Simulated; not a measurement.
# Sc2OsC4, PBEsol: a self-consistent calculation at fixed positions

Program: an electronic-structure code (development build), plane waves with its own PAW datasets. The cell is a crystal's, with a point defect. It was generated, and needn't be a real material.

## Input

Lengths are in Å, energies in eV and positions fractional. Keys for the starting density, mixing and convergence are left out.

```yaml
crystal:
  lattice:
    - [0.000538, 4.409548, -0.008069]
    - [3.351012, 0.0004, -0.030711]
    - [1.732805, 2.216103, -6.080811]
  atoms:
    - { symbol: Sc, position: [0.501913, 0.015084, 0.014287] }
    - { symbol: Sc, position: [0.825095, 0.856862, 0.376607] }
    - { symbol: Os, position: [0.007443, 0.504796, 0.989497] }
    - { symbol: C, position: [0.535182, 0.404937, 0.243487] }
    - { symbol: C, position: [0.184584, 0.385813, 0.274745] }
    - { symbol: C, position: [0.446705, 0.609119, 0.749063] }
    - { symbol: C, position: [0.794566, 0.60786, 0.726078] }
kpoints:
  mp_grid: { grid: [4, 6, 3], shift: [0.0, 0.5, 0.0] }
magnetization:
  spin_polarized: false
scf:
  occupations: { method: fermi_dirac, width: 0.0267 }
  lower_state_search: "off"
hamiltonian:
  pseudopotentials: { kind: paw }
  xc: pbesol
basis:
  ecutwfc: 420
```

## Result

- Free energy: -16458.5298 eV per cell, -2351.2185 eV per atom (its zero depends on the PAW datasets)
- Energy extrapolated to zero smearing: -16458.5243 eV per cell
- Valence electrons: 54
- k-points at the start of the run: 36
- Spin: not polarised

Electrons near each atom are the smooth valence density's integral over a sphere (radii in Å: Sc 1.40, Os 1.40, C 1.06). The spheres may overlap, only waves up to 11 Å⁻¹ are summed, and the values aren't ionic charges.

| Atom | Electrons |
|---|---|
| Sc 1 | 10.09 |
| Sc 2 | 9.92 |
| Os 3 | 15.12 |
| C 4 | 4.02 |
| C 5 | 3.99 |
| C 6 | 3.95 |
| C 7 | 3.88 |

Long-wave Fourier components of the smooth valence density, as its integral over the cell times exp(-iG·r), in electrons:

| h k l | d, Å | Re | Im |
|---|---|---|---|
| 0 0 1 | 6.061 | 15.4 | -6.42 |
| 1 0 1 | 4.149 | 1.81 | -6.73 |
| 1 0 0 | 4.139 | 3.76 | 6.37 |
| 0 1 1 | 3.245 | -7.98 | -8.24 |
| 0 1 0 | 3.214 | -6.52 | 4.87 |
| 0 0 2 | 3.030 | 6.41 | 6.08 |
| 1 0 2 | 2.984 | 1.47 | 5.30 |
| 1 0 -1 | 2.974 | -0.87 | -3.20 |
| 1 1 1 | 2.668 | -4.08 | -0.63 |
| 1 -1 0 | 2.668 | -4.11 | 1.09 |
| 0 1 2 | 2.603 | 0.10 | 1.27 |
| 0 1 -1 | 2.556 | -2.30 | -0.11 |
| 1 1 2 | 2.457 | -17.8 | -0.94 |
| 1 -1 -1 | 2.453 | -17.2 | 2.60 |

This state isn't known to be the ground state.
